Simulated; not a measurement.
# Ba3In2Cl2O5, a composed functional: a self-consistent calculation at fixed positions

Program: an electronic-structure code (development build), plane waves with its own PAW datasets. The cell is strained, with displaced atoms. It was generated, and needn't be a real material.

## Input

Lengths are in Å, energies in eV and positions fractional. Keys for the starting density, mixing and convergence are left out.

```yaml
crystal:
  lattice:
    - [-0.030777, 4.254327, -0.002347]
    - [4.293987, -0.030777, 0.044537]
    - [2.000552, 2.11868, -11.600919]
  atoms:
    - { symbol: Ba, position: [0.488087, 0.496633, 0.998002] }
    - { symbol: Ba, position: [0.324621, 0.332745, 0.325378] }
    - { symbol: Ba, position: [0.66683, 0.659439, 0.676164] }
    - { symbol: In, position: [0.090388, 0.089025, 0.832053] }
    - { symbol: In, position: [0.929782, 0.92111, 0.16151] }
    - { symbol: Cl, position: [0.200002, 0.212932, 0.58845] }
    - { symbol: Cl, position: [0.809657, 0.803637, 0.40649] }
    - { symbol: O, position: [0.578849, 0.082892, 0.814198] }
    - { symbol: O, position: [0.079108, 0.60479, 0.809985] }
    - { symbol: O, position: [0.409776, 0.908231, 0.185047] }
    - { symbol: O, position: [0.91492, 0.394284, 0.194515] }
    - { symbol: O, position: [0.993721, 0.013781, 0.006603] }
kpoints:
  mp_grid: { grid: [4, 4, 2], shift: [0.5, 0.0, 0.5] }
magnetization:
  spin_polarized: false
scf:
  occupations: { method: fermi_dirac }
  lower_state_search: "off"
hamiltonian:
  pseudopotentials: { kind: paw }
  xc: { exchange: rpbe, correlation: none }
basis:
  ecutwfc: 420
```

## Result

- Free energy: -33645.4223 eV per cell, -2803.7852 eV per atom (its zero depends on the PAW datasets)
- Energy extrapolated to zero smearing: -33645.4223 eV per cell
- Valence electrons: 100
- k-points at the start of the run: 16
- Spin: not polarised

Electrons near each atom are the smooth valence density's integral over a sphere (radii in Å: Ba 1.40, In 1.40, Cl 1.28, O 0.95). The spheres may overlap, only waves up to 11 Å⁻¹ are summed, and the values aren't ionic charges.

| Atom | Electrons |
|---|---|
| Ba 1 | 7.36 |
| Ba 2 | 7.46 |
| Ba 3 | 7.45 |
| In 4 | 11.76 |
| In 5 | 12.11 |
| Cl 6 | 6.31 |
| Cl 7 | 6.32 |
| O 8 | 5.72 |
| O 9 | 5.71 |
| O 10 | 5.71 |
| O 11 | 5.70 |
| O 12 | 5.86 |

Long-wave Fourier components of the smooth valence density, as its integral over the cell times exp(-iG·r), in electrons:

| h k l | d, Å | Re | Im |
|---|---|---|---|
| 0 0 1 | 11.620 | 17.1 | -0.12 |
| 0 0 2 | 5.810 | -17.6 | -0.27 |
| 0 1 0 | 4.238 | 13.8 | -1.16 |
| 0 1 1 | 4.205 | 12.8 | -0.92 |
| 1 0 1 | 4.185 | 11.6 | -1.66 |
| 1 0 0 | 4.184 | 14.5 | -1.63 |
| 0 0 3 | 3.873 | -15.4 | -1.31 |
| 0 1 -1 | 3.790 | 4.89 | 0.49 |
| 1 0 2 | 3.730 | 2.52 | -0.41 |
| 1 0 -1 | 3.727 | 3.05 | 0.70 |
| 0 1 2 | 3.721 | 3.28 | -0.92 |
| 0 1 -2 | 3.188 | -7.48 | 0.33 |
| 1 0 3 | 3.139 | -7.50 | -0.08 |
| 1 0 -2 | 3.137 | -7.88 | 1.04 |

This state isn't known to be the ground state.
